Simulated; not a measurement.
# Nd2Mg6, PBE: a self-consistent calculation at fixed positions

Program: an electronic-structure code (development build), plane waves with its own PAW datasets. The cell matches entry 1523650 of the Crystallography Open Database, at 1.011 times its volume per atom.

## Input

Lengths are in Å, energies in eV and positions fractional. Keys for the starting density, mixing and convergence are left out.

```yaml
crystal:
  lattice:
    - [3.70900588, 3.70900588, 7.41801176]
    - [7.41801176, 3.70900588, 3.70900588]
    - [3.70900588, 7.41801176, 3.70900588]
  atoms:
    - { symbol: Nd, position: [0.0, 0.0, 0.0], spin: 3.0 }
    - { symbol: Nd, position: [0.5, 0.5, 0.5], spin: -3.0 }
    - { symbol: Mg, position: [0.25, 0.25, 0.25] }
    - { symbol: Mg, position: [0.75, 0.75, 0.75] }
    - { symbol: Mg, position: [0.125, 0.125, 0.125] }
    - { symbol: Mg, position: [0.625, 0.625, 0.625] }
    - { symbol: Mg, position: [0.375, 0.375, 0.375] }
    - { symbol: Mg, position: [0.875, 0.875, 0.875] }
kpoints:
  mp_grid: { grid: [4, 4, 4], shift: [0.5, 0.5, 0.5] }
magnetization:
  spin_polarized: true
scf:
  occupations: { method: methfessel_paxton, width: 0.0213 }
hamiltonian:
  pseudopotentials: { kind: paw }
  xc: pbe
basis:
  ecutwfc: 420
```

## Result

- Free energy: -26205.5158 eV per cell, -3275.6895 eV per atom (its zero depends on the PAW datasets)
- Energy extrapolated to zero smearing: -26205.5159 eV per cell
- Valence electrons: 88
- k-points at the start of the run: 32 (the crystal's symmetry wasn't imposed)
- Spin: collinear
- Total spin moment of the cell: about 0.0 μB

Electrons near each atom are the smooth valence density's integral over a sphere (radii in Å: Nd 1.40, Mg 1.40). The spheres may overlap, only waves up to 11 Å⁻¹ are summed, and the values aren't ionic charges. The spin moments are the program's own, from other spheres that don't overlap.

| Atom | Electrons | Spin moment, μB |
|---|---|---|
| Nd 1 | 11.63 | 3.46 |
| Nd 2 | 11.63 | -3.46 |
| Mg 3 | 8.86 | 0.00 |
| Mg 4 | 8.86 | 0.00 |
| Mg 5 | 8.95 | -0.02 |
| Mg 6 | 8.95 | 0.02 |
| Mg 7 | 8.95 | 0.02 |
| Mg 8 | 8.95 | -0.02 |

Long-wave Fourier components of the smooth valence density, as its integral over the cell times exp(-iG·r), in electrons:

| h k l | d, Å | Re | Im |
|---|---|---|---|
| 0 1 1 | 4.283 | 2.17 | 0.00 |
| 1 0 1 | 4.283 | 2.17 | 0.00 |
| 1 1 0 | 4.283 | 2.17 | 0.00 |
| 2 2 2 | 4.283 | 2.15 | 0.00 |
| 2 1 1 | 3.709 | 0.94 | 0.00 |
| 1 1 2 | 3.709 | 0.94 | 0.00 |
| 1 2 1 | 3.709 | 0.94 | 0.00 |
| 1 -1 0 | 2.623 | 50.7 | 0.00 |
| 3 2 3 | 2.623 | 50.7 | 0.00 |
| 0 1 -1 | 2.623 | 50.7 | 0.00 |
| 1 0 -1 | 2.623 | 50.7 | 0.00 |
| 3 3 2 | 2.623 | 50.7 | 0.00 |
| 2 3 3 | 2.623 | 50.7 | 0.00 |
| 2 0 0 | 2.237 | -3.78 | 0.00 |

This state isn't known to be the ground state. An open f shell has many self-consistent states, and a run often ends in a higher one.
